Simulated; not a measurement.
# O4Zr2, PBE: a self-consistent calculation at fixed positions

Program: an electronic-structure code (development build), plane waves with its own PAW datasets. The cell matches entry 1525705 of the Crystallography Open Database, at 1.000 times its volume per atom.

## Input

Lengths are in Å, energies in eV and positions fractional. Keys for the starting density, mixing and convergence are left out.

```yaml
crystal:
  lattice:
    - [3.5781, 0.0, 0.0]
    - [0.0, 3.5781, 0.0]
    - [0.0, 0.0, 5.1623]
  atoms:
    - { symbol: O, position: [0.0, 0.5, 0.0484] }
    - { symbol: O, position: [0.0, 0.5, 0.5484] }
    - { symbol: O, position: [0.5, 0.0, 0.4516] }
    - { symbol: O, position: [0.5, 0.0, 0.9516] }
    - { symbol: Zr, position: [0.0, 0.0, 0.0] }
    - { symbol: Zr, position: [0.5, 0.5, 0.5] }
kpoints:
  mp_grid: { grid: [5, 5, 4], shift: [0.5, 0.5, 0.5] }
magnetization:
  spin_polarized: false
scf:
  occupations: { method: fermi_dirac, width: 0.023 }
  lower_state_search: "off"
hamiltonian:
  pseudopotentials: { kind: paw }
  xc: pbe
basis:
  ecutwfc: 420
```

## Result

- Free energy: -10637.8860 eV per cell, -1772.9810 eV per atom (its zero depends on the PAW datasets)
- Energy extrapolated to zero smearing: -10637.8860 eV per cell
- Valence electrons: 48
- k-points at the start of the run: 12
- Spin: not polarised

Electrons near each atom are the smooth valence density's integral over a sphere (radii in Å: O 0.95, Zr 1.40). The spheres may overlap, only waves up to 11 Å⁻¹ are summed, and the values aren't ionic charges.

| Atom | Electrons |
|---|---|
| O 1 | 6.03 |
| O 2 | 6.03 |
| O 3 | 6.03 |
| O 4 | 6.03 |
| Zr 5 | 12.04 |
| Zr 6 | 12.04 |

Long-wave Fourier components of the smooth valence density, as its integral over the cell times exp(-iG·r), in electrons:

| h k l | d, Å | Re | Im |
|---|---|---|---|
| 0 1 1 | 2.941 | 11.6 | 0.00 |
| 0 1 -1 | 2.941 | 11.6 | 0.00 |
| 1 0 1 | 2.941 | 11.6 | 0.00 |
| 1 0 -1 | 2.941 | 11.6 | 0.00 |
| 0 0 2 | 2.581 | 23.9 | 0.00 |
| 1 1 0 | 2.530 | -6.65 | 0.00 |
| 1 -1 0 | 2.530 | -6.65 | 0.00 |
| 0 1 2 | 2.093 | 0.00 | 7.57 |
| 0 1 -2 | 2.093 | 0.00 | -7.57 |
| 1 0 2 | 2.093 | 0.00 | -7.57 |
| 1 0 -2 | 2.093 | 0.00 | 7.57 |
| 1 1 2 | 1.807 | -3.49 | 0.00 |
| 1 1 -2 | 1.807 | -3.49 | 0.00 |
| 1 -1 2 | 1.807 | -3.49 | 0.00 |

This state isn't known to be the ground state.
